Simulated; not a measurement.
# Ti4Cu2Cl4Au4, a composed functional +U: a self-consistent calculation at fixed positions

Program: an electronic-structure code (development build), plane waves with its own PAW datasets. The cell is a known structure type with other elements put in, then strained and with its atoms displaced. It was generated, and needn't be a real material.

## Input

Lengths are in Å, energies in eV and positions fractional. Keys for the starting density, mixing and convergence are left out.

```yaml
crystal:
  lattice:
    - [-0.098469, 6.343923, -0.029396]
    - [7.142537, -3.28245, -0.053527]
    - [0.060954, 0.029469, -6.268721]
  atoms:
    - { symbol: Ti, position: [0.361453, 0.740173, 0.997922] }
    - { symbol: Ti, position: [0.126134, 0.257644, 0.490135] }
    - { symbol: Ti, position: [0.643704, 0.276649, 0.996122] }
    - { symbol: Ti, position: [0.871708, 0.743279, 0.493267] }
    - { symbol: Cu, position: [0.996811, 0.001717, 0.002123] }
    - { symbol: Cu, position: [0.488092, 0.997882, 0.500617] }
    - { symbol: Cl, position: [0.21845, 0.994978, 0.773254] }
    - { symbol: Cl, position: [0.288496, 0.001104, 0.270406] }
    - { symbol: Cl, position: [0.785698, 0.004706, 0.231614] }
    - { symbol: Cl, position: [0.712469, 0.997184, 0.720282] }
    - { symbol: Au, position: [0.173838, 0.312155, 0.009212] }
    - { symbol: Au, position: [0.352548, 0.689158, 0.487054] }
    - { symbol: Au, position: [0.848265, 0.688756, 0.001431] }
    - { symbol: Au, position: [0.65573, 0.311925, 0.502135] }
kpoints:
  mp_grid: { grid: [3, 3, 3], shift: [0.5, 0.0, 0.0] }
magnetization:
  spin_polarized: false
scf:
  occupations: { method: fermi_dirac }
  lower_state_search: "off"
hamiltonian:
  pseudopotentials: { kind: paw }
  xc: { exchange: r2scan, correlation: pbe }
  hubbard:
    projectors: all-electron-ortho-atomic
    sites:
      - { species: Cu, l: d, u_eff: 4.54 }
      - { species: Ti, l: d, u_eff: 2.83 }
basis:
  ecutwfc: 500
```

## Result

- Free energy: -80242.9749 eV per cell, -5731.6411 eV per atom (its zero depends on the PAW datasets)
- Energy extrapolated to zero smearing: -80242.8776 eV per cell
- Valence electrons: 190
- k-points at the start of the run: 14
- Spin: not polarised

Electrons near each atom are the smooth valence density's integral over a sphere (radii in Å: Ti 1.40, Cu 1.40, Cl 1.28, Au 1.40). The spheres may overlap, only waves up to 11 Å⁻¹ are summed, and the values aren't ionic charges.

| Atom | Electrons |
|---|---|
| Ti 1 | 10.38 |
| Ti 2 | 10.40 |
| Ti 3 | 10.39 |
| Ti 4 | 10.40 |
| Cu 5 | 20.12 |
| Cu 6 | 20.28 |
| Cl 7 | 6.54 |
| Cl 8 | 6.63 |
| Cl 9 | 6.60 |
| Cl 10 | 6.55 |
| Au 11 | 17.97 |
| Au 12 | 17.96 |
| Au 13 | 17.96 |
| Au 14 | 17.94 |

Eigenvalues of the Hubbard occupation matrices (for one spin):

- Ti 1 3d: 0.03 0.05 0.06 0.34 0.87
- Ti 2 3d: 0.03 0.05 0.06 0.37 0.86
- Ti 3 3d: 0.03 0.04 0.05 0.40 0.83
- Ti 4 3d: 0.03 0.05 0.06 0.39 0.84
- Cu 5 3d: 0.93 0.99 0.99 0.99 1.00
- Cu 6 3d: 0.93 0.99 0.99 0.99 1.00

Long-wave Fourier components of the smooth valence density, as its integral over the cell times exp(-iG·r), in electrons:

| h k l | d, Å | Re | Im |
|---|---|---|---|
| 0 1 0 | 7.090 | 30.6 | 0.34 |
| 0 0 1 | 6.268 | -0.29 | -3.23 |
| 1 -1 0 | 5.857 | 1.11 | -1.85 |
| 1 0 0 | 5.723 | -0.91 | -1.36 |
| 0 1 1 | 4.742 | -1.52 | 0.31 |
| 0 1 -1 | 4.651 | -1.79 | -0.79 |
| 1 -1 1 | 4.282 | 44.5 | -2.34 |
| 1 -1 -1 | 4.277 | 40.3 | 0.32 |
| 1 0 1 | 4.262 | 40.6 | -1.43 |
| 1 0 -1 | 4.191 | 44.1 | 0.79 |
| 1 -2 0 | 3.848 | 0.39 | 2.19 |
| 1 1 0 | 3.734 | 1.24 | -1.13 |
| 0 2 0 | 3.545 | -22.2 | 2.23 |
| 1 -2 -1 | 3.294 | 4.49 | 3.81 |

This state isn't known to be the ground state.
